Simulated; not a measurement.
# Os2Ga4, a composed functional: a self-consistent calculation at fixed positions

Program: an electronic-structure code (development build), plane waves with its own PAW datasets. The cell is strained, with displaced atoms. It was generated, and needn't be a real material.

## Input

Lengths are in Å, energies in eV and positions fractional. Keys for the starting density, mixing and convergence are left out.

```yaml
crystal:
  lattice:
    - [0.001345, 4.679228, 0.000349]
    - [0.000528, -2.339292, 4.314963]
    - [4.066893, 2.340783, 0.001305]
  atoms:
    - { symbol: Os, position: [0.905283, 0.946265, 0.096279] }
    - { symbol: Os, position: [0.197466, 0.471369, 0.494481] }
    - { symbol: Ga, position: [0.720258, 0.082635, 0.603462] }
    - { symbol: Ga, position: [0.389321, 0.979576, 0.312947] }
    - { symbol: Ga, position: [0.60886, 0.451115, 0.866452] }
    - { symbol: Ga, position: [0.819041, 0.494049, 0.125987] }
kpoints:
  mp_grid: { grid: [3, 3, 3], shift: [0, 0, 0] }
magnetization:
  spin_polarized: false
scf:
  occupations: { method: fermi_dirac, width: 0.0672 }
hamiltonian:
  pseudopotentials: { kind: paw }
  xc:
    exchange: pbe
    correlation: pbe
    exx: { coeff: 0.406, omega: 0.14 }
basis:
  ecutwfc: 420
```

## Result

The hybrid ran on the mesh above. Its free energy and density were then corrected to a 5×4×5 mesh, by adding the change that a PBE run showed between the two meshes.

- Free energy: -37898.4459 eV per cell, -6316.4077 eV per atom (its zero depends on the PAW datasets)
- Valence electrons: 84
- k-points at the start of the run: 14
- Spin: not polarised

Electrons near each atom are the smooth valence density's integral over a sphere (radii in Å: Os 1.40, Ga 1.40). The spheres may overlap, only waves up to 11 Å⁻¹ are summed, and the values aren't ionic charges.

| Atom | Electrons |
|---|---|
| Os 1 | 15.74 |
| Os 2 | 15.53 |
| Ga 3 | 13.81 |
| Ga 4 | 12.89 |
| Ga 5 | 13.51 |
| Ga 6 | 13.74 |

Long-wave Fourier components of the smooth valence density, as its integral over the cell times exp(-iG·r), in electrons:

| h k l | d, Å | Re | Im |
|---|---|---|---|
| 0 1 0 | 4.315 | -1.50 | -5.66 |
| 0 0 1 | 4.066 | -0.13 | -10.1 |
| 1 0 1 | 3.672 | -0.90 | 12.6 |
| 1 -1 1 | 3.671 | 11.6 | -19.2 |
| 1 -1 0 | 3.670 | -5.08 | -1.41 |
| 1 0 0 | 3.670 | -0.42 | 14.7 |
| 0 1 1 | 2.960 | 1.48 | -2.92 |
| 0 1 -1 | 2.958 | -13.2 | 13.4 |
| 1 1 1 | 2.347 | -0.01 | -0.17 |
| 1 -2 0 | 2.346 | -6.26 | 6.44 |
| 1 -2 1 | 2.346 | 9.68 | 9.31 |
| 1 1 0 | 2.346 | 2.12 | 2.94 |
| 2 -1 1 | 2.340 | 8.13 | -6.74 |
| 1 0 2 | 2.264 | 24.7 | -16.4 |

This state isn't known to be the ground state.
